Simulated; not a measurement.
# ZnHf, r2SCAN: a self-consistent calculation at fixed positions

Program: an electronic-structure code (development build), plane waves with its own PAW datasets. The cell is a known structure type with other elements put in, at an estimated volume. It was generated, and needn't be a real material.

## Input

Lengths are in Å, energies in eV and positions fractional. Keys for the starting density, mixing and convergence are left out.

```yaml
crystal:
  lattice:
    - [3.267139, 0.0, 0.0]
    - [0.0, 3.267139, 0.0]
    - [0.0, 0.0, 3.267139]
  atoms:
    - { symbol: Zn, position: [0.5, 0.5, 0.5] }
    - { symbol: Hf, position: [0.0, 0.0, 0.0] }
kpoints:
  mp_grid: { grid: [6, 6, 6], shift: [0.0, 0.0, 0.0] }
magnetization:
  spin_polarized: false
scf:
  occupations: { method: fermi_dirac }
  lower_state_search: "off"
hamiltonian:
  pseudopotentials: { kind: paw }
  xc: r2scan
basis:
  ecutwfc: 500
```

## Result

- Free energy: -19059.2066 eV per cell, -9529.6033 eV per atom (its zero depends on the PAW datasets)
- Energy extrapolated to zero smearing: -19059.1958 eV per cell
- Valence electrons: 38
- k-points at the start of the run: 20
- Spin: not polarised

Electrons near each atom are the smooth valence density's integral over a sphere (radii in Å: Zn 1.40, Hf 1.40). The spheres may overlap, only waves up to 11 Å⁻¹ are summed, and the values aren't ionic charges.

| Atom | Electrons |
|---|---|
| Zn 1 | 11.52 |
| Hf 2 | 23.98 |

Long-wave Fourier components of the smooth valence density, as its integral over the cell times exp(-iG·r), in electrons:

| h k l | d, Å | Re | Im |
|---|---|---|---|
| 0 0 1 | 3.267 | 9.45 | 0.00 |
| 0 1 0 | 3.267 | 9.45 | 0.00 |
| 1 0 0 | 3.267 | 9.45 | 0.00 |
| 0 1 1 | 2.310 | 21.2 | 0.00 |
| 0 1 -1 | 2.310 | 21.2 | 0.00 |
| 1 0 1 | 2.310 | 21.2 | 0.00 |
| 1 0 -1 | 2.310 | 21.2 | 0.00 |
| 1 1 0 | 2.310 | 21.2 | 0.00 |
| 1 -1 0 | 2.310 | 21.2 | 0.00 |
| 1 1 1 | 1.886 | 5.33 | 0.00 |
| 1 1 -1 | 1.886 | 5.33 | 0.00 |
| 1 -1 1 | 1.886 | 5.33 | 0.00 |
| 1 -1 -1 | 1.886 | 5.33 | 0.00 |
| 0 0 2 | 1.634 | 14.6 | 0.00 |

This state isn't known to be the ground state.
